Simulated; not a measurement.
# Eu2Ge6Bi2, PBE: a self-consistent calculation at fixed positions

Program: an electronic-structure code (development build), plane waves with its own PAW datasets. The cell is a known structure type with other elements put in, then strained and with its atoms displaced. It was generated, and needn't be a real material.

## Input

Lengths are in Å, energies in eV and positions fractional. Keys for the starting density, mixing and convergence are left out.

```yaml
crystal:
  lattice:
    - [6.575806, 0.002284, -0.171332]
    - [-3.285925, 5.567738, 0.019855]
    - [-0.159166, -0.070596, 6.319889]
  atoms:
    - { symbol: Eu, position: [0.34394, 0.64936, 0.760577] }
    - { symbol: Eu, position: [0.680691, 0.337191, 0.258576] }
    - { symbol: Ge, position: [0.189739, 0.406404, 0.247482] }
    - { symbol: Ge, position: [0.800471, 0.181396, 0.759622] }
    - { symbol: Ge, position: [0.621378, 0.803265, 0.27977] }
    - { symbol: Ge, position: [0.786699, 0.603357, 0.762339] }
    - { symbol: Ge, position: [0.176579, 0.78996, 0.235233] }
    - { symbol: Ge, position: [0.390862, 0.187724, 0.746889] }
    - { symbol: Bi, position: [0.00296, 0.989604, 0.99263] }
    - { symbol: Bi, position: [0.98455, 0.986347, 0.504385] }
kpoints:
  mp_grid: { grid: [3, 3, 3], shift: [0.0, 0.0, 0.5] }
magnetization:
  spin_polarized: false
scf:
  occupations: { method: fermi_dirac }
  lower_state_search: "off"
hamiltonian:
  pseudopotentials: { kind: paw }
  xc: pbe
basis:
  ecutwfc: 420
```

## Result

- Free energy: -68079.7520 eV per cell, -6807.9752 eV per atom (its zero depends on the PAW datasets)
- Energy extrapolated to zero smearing: -68078.8917 eV per cell
- Valence electrons: 148
- k-points at the start of the run: 14
- Spin: not polarised

Electrons near each atom are the smooth valence density's integral over a sphere (radii in Å: Eu 1.40, Ge 1.40, Bi 1.40). The spheres may overlap, only waves up to 11 Å⁻¹ are summed, and the values aren't ionic charges.

| Atom | Electrons |
|---|---|
| Eu 1 | 14.70 |
| Eu 2 | 14.70 |
| Ge 3 | 12.94 |
| Ge 4 | 12.97 |
| Ge 5 | 13.04 |
| Ge 6 | 13.05 |
| Ge 7 | 13.01 |
| Ge 8 | 12.97 |
| Bi 9 | 13.13 |
| Bi 10 | 13.12 |

Long-wave Fourier components of the smooth valence density, as its integral over the cell times exp(-iG·r), in electrons:

| h k l | d, Å | Re | Im |
|---|---|---|---|
| 0 0 1 | 6.312 | 0.69 | 1.14 |
| 1 -1 0 | 5.659 | 9.64 | 1.19 |
| 1 0 0 | 5.658 | 8.79 | 3.97 |
| 0 1 0 | 5.568 | 5.50 | 2.79 |
| 1 0 -1 | 4.335 | 8.82 | 1.33 |
| 1 -1 -1 | 4.283 | -7.49 | -6.86 |
| 0 1 -1 | 4.224 | -10.0 | -2.89 |
| 1 -1 1 | 4.147 | 3.95 | 2.32 |
| 0 1 1 | 4.129 | 7.61 | 2.96 |
| 1 0 1 | 4.101 | -3.88 | -8.03 |
| 2 -1 0 | 3.285 | 21.2 | 0.47 |
| 1 -2 0 | 3.232 | 23.2 | -7.37 |
| 1 1 0 | 3.231 | 23.0 | 3.91 |
| 0 0 2 | 3.156 | -62.0 | 6.56 |

This state isn't known to be the ground state.
